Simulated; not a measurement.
# NBiCa3, HSE06 with spin-orbit coupling: a self-consistent calculation at fixed positions

Program: an electronic-structure code (development build), plane waves with its own PAW datasets. The cell is strained, with displaced atoms. It was generated, and needn't be a real material.

## Input

Lengths are in Å, energies in eV and positions fractional. Keys for the starting density, mixing and convergence are left out.

```yaml
crystal:
  lattice:
    - [4.955797, -0.010771, 0.019814]
    - [-0.010771, 4.991815, 0.01958]
    - [0.019814, 0.01958, 4.898673]
  atoms:
    - { symbol: "N", position: [0.495081, 0.502652, 0.502004] }
    - { symbol: Bi, position: [0.984873, 0.984412, 0.983267] }
    - { symbol: Ca, position: [0.01512, 0.49177, 0.511022] }
    - { symbol: Ca, position: [0.449369, 0.009078, 0.541282] }
    - { symbol: Ca, position: [0.523971, 0.48522, 0.007155] }
kpoints:
  mp_grid: { grid: [2, 2, 2], shift: [0, 0, 0] }
magnetization:
  noncollinear: true
  spin_orbit: true
scf:
  occupations: { method: fermi_dirac }
hamiltonian:
  pseudopotentials: { kind: paw_fr }
  xc: hse06
basis:
  ecutwfc: 420
```

## Result

The hybrid ran on the mesh above. Its free energy and density were then corrected to a 4×4×4 mesh, by adding the change that a PBE run showed between the two meshes.

- Free energy: -18254.2526 eV per cell, -3650.8505 eV per atom (its zero depends on the PAW datasets)
- Valence electrons: 50
- k-points at the start of the run: 8
- Spin: spinor wavefunctions, with every site's spin moment under 0.01 μB

Electrons near each atom are the smooth valence density's integral over a sphere (radii in Å: N 1.02, Bi 1.40, Ca 1.40). The spheres may overlap, only waves up to 11 Å⁻¹ are summed, and the values aren't ionic charges.

| Atom | Electrons |
|---|---|
| N 1 | 4.75 |
| Bi 2 | 13.06 |
| Ca 3 | 8.48 |
| Ca 4 | 8.47 |
| Ca 5 | 8.48 |

Long-wave Fourier components of the smooth valence density, as its integral over the cell times exp(-iG·r), in electrons:

| h k l | d, Å | Re | Im |
|---|---|---|---|
| 0 1 0 | 4.992 | -0.61 | -0.32 |
| 1 0 0 | 4.956 | -0.23 | -1.01 |
| 0 0 1 | 4.898 | -0.43 | 3.44 |
| 1 -1 0 | 3.525 | 7.48 | -2.75 |
| 0 1 1 | 3.510 | 7.27 | 3.31 |
| 1 1 0 | 3.509 | 7.17 | 0.13 |
| 1 0 1 | 3.498 | 7.11 | 4.55 |
| 0 1 -1 | 3.482 | 7.21 | -1.45 |
| 1 0 -1 | 3.470 | 6.03 | 4.31 |
| 1 1 1 | 2.868 | 19.9 | 1.04 |
| 1 -1 1 | 2.861 | 19.8 | -1.42 |
| 1 -1 -1 | 2.861 | 19.0 | 0.70 |
| 1 1 -1 | 2.837 | 19.3 | 3.28 |
| 0 2 0 | 2.496 | 23.1 | 1.96 |

This state isn't known to be the ground state.
